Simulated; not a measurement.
# Mo8Ce4, r2SCAN +U: a self-consistent calculation at fixed positions

Program: an electronic-structure code (development build), plane waves with its own PAW datasets. The cell is a known structure type with other elements put in, at an estimated volume. It was generated, and needn't be a real material.

## Input

Lengths are in Å, energies in eV and positions fractional. Keys for the starting density, mixing and convergence are left out.

```yaml
crystal:
  lattice:
    - [5.8012573, 0.0, 0.0]
    - [-2.90062916, 5.02403628, 0.0]
    - [0.0, 0.0, 9.45634718]
  atoms:
    - { symbol: Mo, position: [0.0, 0.0, 0.0] }
    - { symbol: Mo, position: [0.0, 0.0, 0.5] }
    - { symbol: Ce, position: [0.3333, 0.6667, 0.063] }
    - { symbol: Ce, position: [0.6666, 0.3333, 0.563] }
    - { symbol: Ce, position: [0.3333, 0.6667, 0.437] }
    - { symbol: Ce, position: [0.6667, 0.3334, 0.937] }
    - { symbol: Mo, position: [0.833, 0.666, 0.25] }
    - { symbol: Mo, position: [0.167, 0.833, 0.75] }
    - { symbol: Mo, position: [0.334, 0.167, 0.25] }
    - { symbol: Mo, position: [0.167, 0.334, 0.75] }
    - { symbol: Mo, position: [0.833, 0.167, 0.25] }
    - { symbol: Mo, position: [0.666, 0.833, 0.75] }
kpoints:
  mp_grid: { grid: [4, 4, 2], shift: [0.0, 0.0, 0.0] }
magnetization:
  spin_polarized: false
scf:
  occupations: { method: fermi_dirac, width: 0.0247 }
hamiltonian:
  pseudopotentials: { kind: paw }
  xc: r2scan
  hubbard:
    projectors: all-electron-ortho-atomic
    sites: [{ species: Ce, l: f, u_eff: 2.71 }]
basis:
  ecutwfc: 500
```

## Result

- Free energy: -66089.8048 eV per cell, -5507.4837 eV per atom (its zero depends on the PAW datasets)
- Energy extrapolated to zero smearing: -66089.7779 eV per cell
- Valence electrons: 160
- k-points at the start of the run: 14
- Spin: not polarised

Electrons near each atom are the smooth valence density's integral over a sphere (radii in Å: Mo 1.40, Ce 1.40). The spheres may overlap, only waves up to 11 Å⁻¹ are summed, and the values aren't ionic charges.

| Atom | Electrons |
|---|---|
| Mo 1 | 12.46 |
| Mo 2 | 12.46 |
| Ce 3 | 9.24 |
| Ce 4 | 9.24 |
| Ce 5 | 9.24 |
| Ce 6 | 9.24 |
| Mo 7 | 12.46 |
| Mo 8 | 12.46 |
| Mo 9 | 12.46 |
| Mo 10 | 12.46 |
| Mo 11 | 12.46 |
| Mo 12 | 12.46 |

Eigenvalues of the Hubbard occupation matrices (for one spin):

- Ce 3 4f: 0.02 0.03 0.03 0.03 0.09 0.09 0.10
- Ce 4 4f: 0.02 0.03 0.03 0.03 0.09 0.09 0.10
- Ce 5 4f: 0.02 0.03 0.03 0.03 0.09 0.09 0.10
- Ce 6 4f: 0.02 0.03 0.03 0.03 0.09 0.09 0.10

Long-wave Fourier components of the smooth valence density, as its integral over the cell times exp(-iG·r), in electrons:

| h k l | d, Å | Re | Im |
|---|---|---|---|
| 1 -1 0 | 5.024 | 16.8 | -0.01 |
| 0 1 0 | 5.024 | 16.8 | 0.00 |
| 1 0 0 | 5.024 | 16.8 | 0.00 |
| 0 0 2 | 4.728 | -21.3 | 0.00 |
| 1 -1 1 | 4.437 | -8.34 | 0.00 |
| 1 -1 -1 | 4.437 | 8.34 | 0.00 |
| 0 1 1 | 4.437 | -8.34 | 0.00 |
| 0 1 -1 | 4.437 | 8.34 | 0.00 |
| 1 0 1 | 4.437 | 8.34 | 0.00 |
| 1 0 -1 | 4.437 | -8.34 | 0.00 |
| 1 -1 2 | 3.443 | 1.15 | 0.00 |
| 1 -1 -2 | 3.443 | 1.15 | 0.00 |
| 0 1 2 | 3.443 | 1.15 | 0.00 |
| 0 1 -2 | 3.443 | 1.15 | 0.00 |

This state isn't known to be the ground state.
